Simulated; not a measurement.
# Br2Lu2O2, a composed functional: a self-consistent calculation at fixed positions

Program: an electronic-structure code (development build), plane waves with its own PAW datasets. The cell is a crystal's, with a point defect. It was generated, and needn't be a real material.

## Input

Lengths are in Å, energies in eV and positions fractional. Keys for the starting density, mixing and convergence are left out.

```yaml
crystal:
  lattice:
    - [3.756555, 0.041903, -0.038449]
    - [0.041903, 3.874813, 0.052219]
    - [-0.085322, 0.115879, 8.323773]
  atoms:
    - { symbol: Br, position: [0.737286, 0.731658, 0.381029] }
    - { symbol: Lu, position: [0.285324, 0.239807, 0.629118] }
    - { symbol: Lu, position: [0.225607, 0.287618, 0.149107] }
    - { symbol: Br, position: [0.792278, 0.770751, 0.817671] }
    - { symbol: O, position: [0.801211, 0.23537, 0.512217] }
    - { symbol: O, position: [0.218556, 0.767603, 0.512711] }
kpoints:
  mp_grid: { grid: [5, 5, 2], shift: [0.5, 0.0, 0.5] }
magnetization:
  spin_polarized: false
scf:
  occupations: { method: fermi_dirac }
  lower_state_search: "off"
hamiltonian:
  pseudopotentials: { kind: paw }
  xc:
    exchange: { pbe: { weight: 1.0, kappa: 0.968, mu: 0.1354 } }
    correlation: lda
basis:
  ecutwfc: 420
```

## Result

- Free energy: -36090.4203 eV per cell, -6015.0701 eV per atom (its zero depends on the PAW datasets)
- Energy extrapolated to zero smearing: -36090.3751 eV per cell
- Valence electrons: 76
- k-points at the start of the run: 25
- Spin: not polarised

Electrons near each atom are the smooth valence density's integral over a sphere (radii in Å: Br 1.40, Lu 1.40, O 0.95). The spheres may overlap, only waves up to 11 Å⁻¹ are summed, and the values aren't ionic charges.

| Atom | Electrons |
|---|---|
| Br 1 | 6.16 |
| Lu 2 | 23.26 |
| Lu 3 | 22.62 |
| Br 4 | 6.13 |
| O 5 | 5.75 |
| O 6 | 5.72 |

Long-wave Fourier components of the smooth valence density, as the integral over the cell of the density times exp(-iG·r), in electrons:

| h k l | d, Å | Re | Im |
|---|---|---|---|
| 0 0 1 | 8.320 | -16.0 | 0.47 |
| 0 0 2 | 4.160 | 0.57 | -33.2 |
| 0 1 0 | 3.873 | -2.14 | -30.0 |
| 1 0 0 | 3.755 | 1.98 | -29.8 |
| 0 1 1 | 3.549 | -5.78 | 6.43 |
| 0 1 -1 | 3.474 | -1.99 | -3.94 |
| 1 0 -1 | 3.450 | 4.82 | 4.76 |
| 1 0 1 | 3.396 | 0.34 | -3.05 |
| 0 1 2 | 2.875 | -35.1 | 6.52 |
| 1 0 -2 | 2.817 | 37.3 | 2.85 |
| 0 1 -2 | 2.796 | 37.8 | 1.58 |
| 0 0 3 | 2.773 | -12.2 | 5.19 |
| 1 0 2 | 2.759 | -34.4 | 5.22 |
| 1 1 0 | 2.727 | -28.1 | 3.73 |

This state isn't known to be the ground state.
